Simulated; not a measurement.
# Rh2Bi2, r2SCAN: a self-consistent calculation at fixed positions

Program: an electronic-structure code (development build), plane waves with its own PAW datasets. The cell is a known structure type with other elements put in, then strained and with its atoms displaced. It was generated, and needn't be a real material.

## Input

Lengths are in Å, energies in eV and positions fractional. Keys for the starting density, mixing and convergence are left out.

```yaml
crystal:
  lattice:
    - [4.283296, -0.001167, -0.000419]
    - [-2.142659, 3.690104, -0.000258]
    - [-0.000596, -0.000769, 6.093299]
  atoms:
    - { symbol: Rh, position: [0.974499, 0.985615, 0.003464] }
    - { symbol: Rh, position: [0.012771, 0.001231, 0.521558] }
    - { symbol: Bi, position: [0.314018, 0.668005, 0.244792] }
    - { symbol: Bi, position: [0.673537, 0.359202, 0.761056] }
kpoints:
  mp_grid: { grid: [5, 5, 3], shift: [0.0, 0.0, 0.0] }
magnetization:
  spin_polarized: false
scf:
  occupations: { method: fermi_dirac }
  lower_state_search: "off"
hamiltonian:
  pseudopotentials: { kind: paw }
  xc: r2scan
basis:
  ecutwfc: 500
```

## Result

- Free energy: -37652.8672 eV per cell, -9413.2168 eV per atom (its zero depends on the PAW datasets)
- Energy extrapolated to zero smearing: -37652.8319 eV per cell
- Valence electrons: 64
- k-points at the start of the run: 38
- Spin: not polarised

Electrons near each atom are the smooth valence density's integral over a sphere (radii in Å: Rh 1.40, Bi 1.40). The spheres may overlap, only waves up to 11 Å⁻¹ are summed, and the values aren't ionic charges.

| Atom | Electrons |
|---|---|
| Rh 1 | 16.17 |
| Rh 2 | 16.10 |
| Bi 3 | 12.78 |
| Bi 4 | 12.82 |

Long-wave Fourier components of the smooth valence density, as its integral over the cell times exp(-iG·r), in electrons:

| h k l | d, Å | Re | Im |
|---|---|---|---|
| 0 0 1 | 6.093 | 1.41 | 1.69 |
| 1 -1 0 | 3.705 | 15.3 | -1.25 |
| 1 0 0 | 3.704 | 16.6 | 0.67 |
| 0 1 0 | 3.689 | 14.1 | 1.97 |
| 1 -1 -1 | 3.166 | -14.6 | -1.77 |
| 1 -1 1 | 3.166 | 14.0 | 4.35 |
| 1 0 -1 | 3.165 | 14.4 | 2.27 |
| 1 0 1 | 3.164 | -15.2 | 3.66 |
| 0 1 -1 | 3.156 | -14.1 | 0.77 |
| 0 1 1 | 3.156 | 13.2 | 1.03 |
| 0 0 2 | 3.047 | 5.48 | -2.83 |
| 1 -1 -2 | 2.353 | 21.2 | 3.37 |
| 1 -1 2 | 2.353 | 23.0 | -2.04 |
| 1 0 -2 | 2.353 | 22.4 | 3.73 |

This state isn't known to be the ground state.
